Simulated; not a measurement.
# Se2K3NaO8, a composed functional: a self-consistent calculation at fixed positions

Program: an electronic-structure code (development build), plane waves with its own PAW datasets. The cell is a slab in vacuum. It was generated, and needn't be a real material.

## Input

Lengths are in Å, energies in eV and positions fractional. Keys for the starting density, mixing and convergence are left out.

```yaml
crystal:
  lattice:
    - [5.804427, 0.0, 0.0]
    - [-2.862781, -5.197469, 0.0]
    - [0.0, 0.0, 15.24514]
  atoms:
    - { symbol: Se, position: [0.692964, 0.308767, 0.094121] }
    - { symbol: Se, position: [0.336324, 0.664091, 0.303567] }
    - { symbol: K, position: [0.72325, 0.374382, 0.36195] }
    - { symbol: K, position: [0.352031, 0.66788, 0.040062] }
    - { symbol: K, position: [0.97558, 0.983104, 0.204646] }
    - { symbol: Na, position: [0.047479, 0.00754, 0.428567] }
    - { symbol: O, position: [0.703778, 0.339377, 0.190524] }
    - { symbol: O, position: [0.352553, 0.708778, 0.207637] }
    - { symbol: O, position: [0.382597, 0.216876, 0.040442] }
    - { symbol: O, position: [0.82363, 0.644107, 0.056627] }
    - { symbol: O, position: [0.828677, 0.136113, 0.048223] }
    - { symbol: O, position: [0.207797, 0.40771, 0.349757] }
    - { symbol: O, position: [0.649158, 0.833249, 0.345626] }
    - { symbol: O, position: [0.207199, 0.818439, 0.349483] }
kpoints:
  mp_grid: { grid: [4, 4, 1], shift: [0.0, 0.0, 0.0] }
magnetization:
  spin_polarized: false
scf:
  occupations: { method: fermi_dirac, width: 0.0127 }
  lower_state_search: "off"
hamiltonian:
  pseudopotentials: { kind: paw }
  xc: { exchange: { rpbe: 0.82, b88: 0.18 }, correlation: pbesol }
basis:
  ecutwfc: 420
```

## Result

- Free energy: -21648.2745 eV per cell, -1546.3053 eV per atom (its zero depends on the PAW datasets)
- Energy extrapolated to zero smearing: -21648.2733 eV per cell
- Valence electrons: 116
- k-points at the start of the run: 10
- Spin: not polarised

Electrons near each atom are the smooth valence density's integral over a sphere (radii in Å: Se 1.40, K 1.40, Na 1.40, O 0.95). The spheres may overlap, only waves up to 11 Å⁻¹ are summed, and the values aren't ionic charges.

| Atom | Electrons |
|---|---|
| Se 1 | 17.84 |
| Se 2 | 19.76 |
| K 3 | 7.85 |
| K 4 | 7.83 |
| K 5 | 7.83 |
| Na 6 | 8.30 |
| O 7 | 6.07 |
| O 8 | 6.04 |
| O 9 | 5.57 |
| O 10 | 5.56 |
| O 11 | 5.65 |
| O 12 | 6.04 |
| O 13 | 5.76 |
| O 14 | 5.92 |

Long-wave Fourier components of the smooth valence density, as its integral over the cell times exp(-iG·r), in electrons:

| h k l | d, Å | Re | Im |
|---|---|---|---|
| 0 0 1 | 15.245 | 16.0 | -75.7 |
| 0 0 2 | 7.623 | -2.39 | 1.56 |
| 0 1 0 | 5.197 | -7.82 | 2.91 |
| 1 0 0 | 5.084 | -6.82 | 2.03 |
| 0 0 3 | 5.082 | 30.2 | -29.0 |
| 1 -1 0 | 5.051 | -12.6 | 4.22 |
| 0 1 1 | 4.919 | 0.36 | -6.80 |
| 0 1 -1 | 4.919 | -14.6 | -20.9 |
| 1 0 1 | 4.823 | -11.8 | 22.1 |
| 1 0 -1 | 4.823 | -7.93 | 11.2 |
| 1 -1 1 | 4.795 | -2.50 | 2.66 |
| 1 -1 -1 | 4.795 | -17.0 | -19.3 |
| 0 1 2 | 4.294 | -13.7 | -13.6 |
| 0 1 -2 | 4.294 | 23.0 | -18.2 |

This state isn't known to be the ground state.
